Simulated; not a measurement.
# AlLiSi, a composed functional: a self-consistent calculation at fixed positions

Program: an electronic-structure code (development build), plane waves with its own PAW datasets. The cell matches entry 8103924 of the Crystallography Open Database, at 1.032 times its volume per atom.

## Input

Lengths are in Å, energies in eV and positions fractional. Keys for the starting density, mixing and convergence are left out.

```yaml
crystal:
  lattice:
    - [0.0, 2.997011, 2.997011]
    - [2.997011, 0.0, 2.997011]
    - [2.997011, 2.997011, 0.0]
  atoms:
    - { symbol: Al, position: [0.0, 0.0, 0.0] }
    - { symbol: Li, position: [0.5, 0.5, 0.5] }
    - { symbol: Si, position: [0.25, 0.25, 0.25] }
kpoints:
  mp_grid: { grid: [3, 3, 3], shift: [0, 0, 0] }
magnetization:
  spin_polarized: false
scf:
  occupations: { method: fermi_dirac }
hamiltonian:
  pseudopotentials: { kind: paw }
  xc:
    exchange: pbe
    correlation: pbe
    exx: { coeff: 0.141, omega: 0.212 }
basis:
  ecutwfc: 420
```

## Result

The hybrid ran on the mesh above. Its free energy and density were then corrected to a 5×5×5 mesh, by adding the change that a PBE run showed between the two meshes.

- Free energy: -1379.1529 eV per cell, -459.7176 eV per atom (its zero depends on the PAW datasets)
- Valence electrons: 10
- k-points at the start of the run: 4
- Spin: not polarised

Electrons near each atom are the smooth valence density's integral over a sphere (radii in Å: Al 1.40, Li 1.40, Si 1.40). The spheres may overlap, only waves up to 11 Å⁻¹ are summed, and the values aren't ionic charges.

| Atom | Electrons |
|---|---|
| Al 1 | 2.03 |
| Li 2 | 2.86 |
| Si 3 | 3.41 |

Long-wave Fourier components of the smooth valence density, as its integral over the cell times exp(-iG·r), in electrons:

| h k l | d, Å | Re | Im |
|---|---|---|---|
| 0 0 1 | 3.461 | -1.19 | -1.60 |
| 0 1 0 | 3.461 | -1.19 | -1.60 |
| 1 0 0 | 3.461 | -1.19 | -1.60 |
| 1 1 1 | 3.461 | -1.19 | 1.60 |
| 0 1 1 | 2.997 | 1.21 | 0.00 |
| 1 0 1 | 2.997 | 1.21 | 0.00 |
| 1 1 0 | 2.997 | 1.21 | 0.00 |
| 0 1 -1 | 2.119 | 1.52 | 0.00 |
| 1 0 -1 | 2.119 | 1.52 | 0.00 |
| 1 1 2 | 2.119 | 1.52 | 0.00 |
| 1 2 1 | 2.119 | 1.52 | 0.00 |
| 1 -1 0 | 2.119 | 1.52 | 0.00 |
| 2 1 1 | 2.119 | 1.52 | 0.00 |
| 0 1 2 | 1.807 | -1.60 | -0.20 |

This state isn't known to be the ground state.
